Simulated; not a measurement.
# MgN2Be2Ir, HSE06: a self-consistent calculation at fixed positions

Program: an electronic-structure code (development build), plane waves with its own PAW datasets. The cell is a crystal's, with a point defect. It was generated, and needn't be a real material.

## Input

Lengths are in Å, energies in eV and positions fractional. Keys for the starting density, mixing and convergence are left out.

```yaml
crystal:
  lattice:
    - [1.551002, 2.947267, -0.156273]
    - [-1.484718, 2.908997, -0.066722]
    - [-0.154175, -0.221657, 5.571135]
  atoms:
    - { symbol: Mg, position: [0.992622, 0.010311, 0.99189] }
    - { symbol: "N", position: [0.326804, 0.311826, 0.282302] }
    - { symbol: "N", position: [0.647249, 0.677375, 0.719526] }
    - { symbol: Be, position: [0.317805, 0.350786, 0.628503] }
    - { symbol: Be, position: [0.66126, 0.663613, 0.386843] }
    - { symbol: Ir, position: [0.985163, 0.008098, 0.551818], spin: 1.0 }
kpoints:
  mp_grid: { grid: [7, 7, 3], shift: [0, 0, 0] }
magnetization:
  spin_polarized: true
scf:
  occupations: { method: fermi_dirac }
hamiltonian:
  pseudopotentials: { kind: paw }
  xc: hse06
basis:
  ecutwfc: 420
```

## Result

- Free energy: -14806.1168 eV per cell, -2467.6861 eV per atom (its zero depends on the PAW datasets)
- Energy extrapolated to zero smearing: -14806.1073 eV per cell
- Valence electrons: 41
- k-points at the start of the run: 74
- Spin: collinear
- Total spin moment of the cell: about 0.9 μB

Electrons near each atom are the smooth valence density's integral over a sphere (radii in Å: Mg 1.40, N 1.02, Be 1.31, Ir 1.40). The spheres may overlap, only waves up to 11 Å⁻¹ are summed, and the values aren't ionic charges. The spin moments are the program's own, from other spheres that don't overlap.

| Atom | Electrons | Spin moment, μB |
|---|---|---|
| Mg 1 | 9.24 | 0.01 |
| N 2 | 4.91 | 0.13 |
| N 3 | 5.25 | 0.08 |
| Be 4 | 5.62 | 0.02 |
| Be 5 | 4.16 | 0.01 |
| Ir 6 | 17.76 | 0.29 |

Long-wave Fourier components of the smooth valence density, as its integral over the cell times exp(-iG·r), in electrons:

| h k l | d, Å | Re | Im |
|---|---|---|---|
| 0 0 1 | 5.552 | -8.75 | 5.15 |
| 1 1 0 | 2.921 | 12.6 | -0.09 |
| 0 0 2 | 2.776 | 8.42 | -4.94 |
| 1 0 0 | 2.714 | 12.1 | 0.82 |
| 1 1 -1 | 2.671 | -5.03 | -4.20 |
| 0 1 0 | 2.668 | 12.6 | -0.97 |
| 1 0 -1 | 2.525 | 4.12 | -2.92 |
| 1 1 1 | 2.507 | 3.66 | 3.13 |
| 0 1 1 | 2.418 | -4.89 | 2.71 |
| 0 1 -1 | 2.392 | 4.11 | -2.59 |
| 1 0 1 | 2.360 | -4.68 | 2.20 |
| 1 1 -2 | 2.094 | 13.8 | 3.72 |
| 1 0 -2 | 2.029 | 11.1 | 3.69 |
| 1 1 2 | 1.939 | 11.1 | -2.65 |

This state isn't known to be the ground state.
